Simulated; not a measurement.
# Si2Ir2Nd, PBE +U: a self-consistent calculation at fixed positions

Program: an electronic-structure code (development build), plane waves with its own PAW datasets. The cell matches entry 1539467 of the Crystallography Open Database, at 1.041 times its volume per atom.

## Input

Lengths are in Å, energies in eV and positions fractional. Keys for the starting density, mixing and convergence are left out.

```yaml
crystal:
  lattice:
    - [-2.06668199, 2.06668199, 5.11703973]
    - [2.06668199, -2.06668199, 5.11703973]
    - [2.06668199, 2.06668199, -5.11703973]
  atoms:
    - { symbol: Si, position: [0.375, 0.375, 0.0] }
    - { symbol: Si, position: [0.625, 0.625, 0.0] }
    - { symbol: Ir, position: [0.75, 0.25, 0.5] }
    - { symbol: Ir, position: [0.25, 0.75, 0.5] }
    - { symbol: Nd, position: [0.0, 0.0, 0.0] }
kpoints:
  mp_grid: { grid: [5, 5, 6], shift: [0.5, 0.5, 0.5] }
magnetization:
  spin_polarized: true
scf:
  occupations: { method: fermi_dirac, width: 0.0284 }
hamiltonian:
  pseudopotentials: { kind: paw }
  xc: pbe
  hubbard:
    projectors: all-electron-ortho-atomic
    sites: [{ species: Nd, l: f, u_eff: 5.72 }]
basis:
  ecutwfc: 420
```

## Result

- Free energy: -32477.6899 eV per cell, -6495.5380 eV per atom (its zero depends on the PAW datasets)
- Energy extrapolated to zero smearing: -32477.6873 eV per cell
- Valence electrons: 56
- k-points at the start of the run: 45
- Spin: collinear
- Total spin moment of the cell: about 3.3 μB

Electrons near each atom are the smooth valence density's integral over a sphere (radii in Å: Si 1.40, Ir 1.40, Nd 1.40). The spheres may overlap, only waves up to 11 Å⁻¹ are summed, and the values aren't ionic charges. The spin moments are the program's own, from other spheres that don't overlap.

| Atom | Electrons | Spin moment, μB |
|---|---|---|
| Si 1 | 3.90 | 0.00 |
| Si 2 | 3.90 | 0.00 |
| Ir 3 | 16.18 | 0.02 |
| Ir 4 | 16.18 | 0.02 |
| Nd 5 | 11.47 | 3.07 |

Eigenvalues of the Hubbard occupation matrices (spin up; spin down):

- Nd 5 4f: 0.01 0.01 0.01 0.02 1.00 1.00 1.00; 0.00 0.00 0.00 0.01 0.01 0.01 0.01

Long-wave Fourier components of the smooth valence density, as its integral over the cell times exp(-iG·r), in electrons:

| h k l | d, Å | Re | Im |
|---|---|---|---|
| 1 1 -1 | 5.117 | -17.6 | 0.00 |
| 0 1 0 | 3.833 | 5.85 | 0.00 |
| 0 1 -1 | 3.833 | 5.85 | 0.00 |
| 1 0 0 | 3.833 | 5.85 | 0.00 |
| 1 0 -1 | 3.833 | 5.85 | 0.00 |
| 0 0 1 | 2.923 | -11.2 | 0.00 |
| 1 -1 0 | 2.923 | -11.2 | 0.00 |
| 1 2 -2 | 2.631 | 6.35 | 0.00 |
| 1 2 -1 | 2.631 | 6.35 | 0.00 |
| 2 1 -2 | 2.631 | 6.35 | 0.00 |
| 2 1 -1 | 2.631 | 6.35 | 0.00 |
| 2 2 -2 | 2.558 | 20.3 | 0.00 |
| 0 2 -1 | 2.538 | 21.5 | 0.00 |
| 1 1 0 | 2.538 | 21.4 | 0.00 |

This state isn't known to be the ground state. An open f shell has many self-consistent states, and a run often ends in a higher one.
